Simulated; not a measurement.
# LaCsTa2O7, PBE: a self-consistent calculation at fixed positions

Program: an electronic-structure code (development build), plane waves with its own PAW datasets. The cell is a known structure type with other elements put in, then strained and with its atoms displaced. It was generated, and needn't be a real material.

## Input

Lengths are in Å, energies in eV and positions fractional. Keys for the starting density, mixing and convergence are left out.

```yaml
crystal:
  lattice:
    - [3.991319, 0.013279, -0.014791]
    - [0.013279, 4.027579, 0.030661]
    - [-0.042238, 0.087559, 11.515803]
  atoms:
    - { symbol: La, position: [0.016274, 0.990193, 0.007943] }
    - { symbol: Cs, position: [0.002459, 0.025678, 0.502254] }
    - { symbol: Ta, position: [0.518671, 0.483668, 0.197112] }
    - { symbol: Ta, position: [0.524995, 0.49984, 0.798385] }
    - { symbol: O, position: [0.976939, 0.489323, 0.157827] }
    - { symbol: O, position: [0.500599, 0.001048, 0.173189] }
    - { symbol: O, position: [0.004844, 0.494915, 0.834024] }
    - { symbol: O, position: [0.510382, 0.981651, 0.838919] }
    - { symbol: O, position: [0.506382, 0.493844, 0.353943] }
    - { symbol: O, position: [0.505548, 0.517042, 0.633815] }
    - { symbol: O, position: [0.503756, 0.494259, 0.005471] }
kpoints:
  mp_grid: { grid: [5, 5, 2], shift: [0.0, 0.0, 0.5] }
magnetization:
  spin_polarized: false
scf:
  occupations: { method: fermi_dirac, width: 0.1326 }
  lower_state_search: "off"
hamiltonian:
  pseudopotentials: { kind: paw }
  xc: pbe
basis:
  ecutwfc: 420
```

## Result

- Free energy: -35771.7600 eV per cell, -3251.9782 eV per atom (its zero depends on the PAW datasets)
- Energy extrapolated to zero smearing: -35771.7599 eV per cell
- Valence electrons: 88
- k-points at the start of the run: 25
- Spin: not polarised

Electrons near each atom are the smooth valence density's integral over a sphere (radii in Å: La 1.40, Cs 1.40, Ta 1.40, O 0.95). The spheres may overlap, only waves up to 11 Å⁻¹ are summed, and the values aren't ionic charges.

| Atom | Electrons |
|---|---|
| La 1 | 8.05 |
| Cs 2 | 6.69 |
| Ta 3 | 12.00 |
| Ta 4 | 11.56 |
| O 5 | 5.79 |
| O 6 | 5.76 |
| O 7 | 5.75 |
| O 8 | 5.72 |
| O 9 | 5.70 |
| O 10 | 5.62 |
| O 11 | 5.66 |

Long-wave Fourier components of the smooth valence density, as the integral over the cell of the density times exp(-iG·r), in electrons:

| h k l | d, Å | Re | Im |
|---|---|---|---|
| 0 0 1 | 11.515 | 19.9 | -0.85 |
| 0 0 2 | 5.757 | -9.31 | -1.82 |
| 0 1 0 | 4.027 | -21.9 | -1.03 |
| 1 0 0 | 3.991 | -21.8 | 3.09 |
| 0 0 3 | 3.838 | -18.1 | -0.32 |
| 0 1 1 | 3.820 | -4.75 | 0.15 |
| 0 1 -1 | 3.783 | -0.70 | 0.58 |
| 1 0 -1 | 3.780 | -2.37 | -0.04 |
| 1 0 1 | 3.762 | -1.97 | 1.21 |
| 0 1 2 | 3.324 | 15.6 | 0.82 |
| 1 0 -2 | 3.292 | 16.6 | -2.14 |
| 0 1 -2 | 3.277 | 16.2 | -0.67 |
| 1 0 2 | 3.269 | 17.1 | -2.65 |
| 0 0 4 | 2.879 | -3.28 | -2.45 |

This state isn't known to be the ground state.
